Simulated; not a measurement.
# H8N4Na4, PBE: a self-consistent calculation at fixed positions

Program: an electronic-structure code (development build), plane waves with its own PAW datasets. The cell matches entry 1527862 of the Crystallography Open Database, at 0.990 times its volume per atom.

## Input

Lengths are in Å, energies in eV and positions fractional. Keys for the starting density, mixing and convergence are left out.

```yaml
crystal:
  lattice:
    - [0.0, 5.2101846, 4.01676531]
    - [4.45925229, 0.0, 4.01676531]
    - [4.45925229, 5.2101846, 0.0]
  atoms:
    - { symbol: H, position: [0.218, 0.412, 0.668] }
    - { symbol: H, position: [0.412, 0.218, 0.702] }
    - { symbol: H, position: [0.702, 0.668, 0.412] }
    - { symbol: H, position: [0.668, 0.702, 0.218] }
    - { symbol: H, position: [0.032, 0.838, 0.582] }
    - { symbol: H, position: [0.838, 0.032, 0.548] }
    - { symbol: H, position: [0.548, 0.582, 0.838] }
    - { symbol: H, position: [0.582, 0.548, 0.032] }
    - { symbol: "N", position: [0.2365, 0.2365, 0.7635] }
    - { symbol: "N", position: [0.7635, 0.7635, 0.2365] }
    - { symbol: "N", position: [0.0135, 0.0135, 0.4865] }
    - { symbol: "N", position: [0.4865, 0.4865, 0.0135] }
    - { symbol: Na, position: [0.1452, 0.8548, 0.1452] }
    - { symbol: Na, position: [0.8548, 0.1452, 0.8548] }
    - { symbol: Na, position: [0.1048, 0.3952, 0.1048] }
    - { symbol: Na, position: [0.3952, 0.1048, 0.3952] }
kpoints:
  mp_grid: { grid: [4, 4, 4], shift: [0.0, 0.0, 0.0] }
magnetization:
  spin_polarized: false
scf:
  occupations: { method: cold, width: 0.2749 }
hamiltonian:
  pseudopotentials: { kind: paw }
  xc: pbe
basis:
  ecutwfc: 420
```

## Result

- Free energy: -7612.3732 eV per cell, -475.7733 eV per atom (its zero depends on the PAW datasets)
- Energy extrapolated to zero smearing: -7612.3732 eV per cell
- Valence electrons: 64
- k-points at the start of the run: 18
- Spin: not polarised

Electrons near each atom are the smooth valence density's integral over a sphere (radii in Å: H 0.66, N 1.02, Na 1.40). The spheres may overlap, only waves up to 11 Å⁻¹ are summed, and the values aren't ionic charges.

| Atom | Electrons |
|---|---|
| H 1 | 1.15 |
| H 2 | 1.15 |
| H 3 | 1.15 |
| H 4 | 1.15 |
| H 5 | 1.15 |
| H 6 | 1.15 |
| H 7 | 1.15 |
| H 8 | 1.15 |
| N 9 | 5.42 |
| N 10 | 5.42 |
| N 11 | 5.42 |
| N 12 | 5.42 |
| Na 13 | 8.38 |
| Na 14 | 8.38 |
| Na 15 | 8.38 |
| Na 16 | 8.38 |

Long-wave Fourier components of the smooth valence density, as its integral over the cell times exp(-iG·r), in electrons:

| h k l | d, Å | Re | Im |
|---|---|---|---|
| 0 0 1 | 5.179 | 9.16 | -9.16 |
| 0 1 0 | 5.179 | 9.16 | -9.16 |
| 1 0 0 | 5.179 | 9.16 | -9.16 |
| 1 1 1 | 5.179 | 9.16 | 9.16 |
| 1 1 2 | 3.388 | 12.2 | 0.00 |
| 1 -1 0 | 3.388 | 12.2 | 0.00 |
| 2 1 1 | 3.181 | -24.5 | 0.00 |
| 0 1 -1 | 3.181 | -24.5 | 0.00 |
| 2 1 2 | 3.002 | -11.7 | 11.7 |
| 1 0 2 | 3.002 | -11.7 | -11.7 |
| 1 -1 1 | 3.002 | -11.7 | 11.7 |
| 2 0 1 | 3.002 | -11.7 | -11.7 |
| 1 0 -1 | 2.985 | 9.84 | 0.00 |
| 1 2 1 | 2.985 | 9.84 | 0.00 |

This state isn't known to be the ground state.
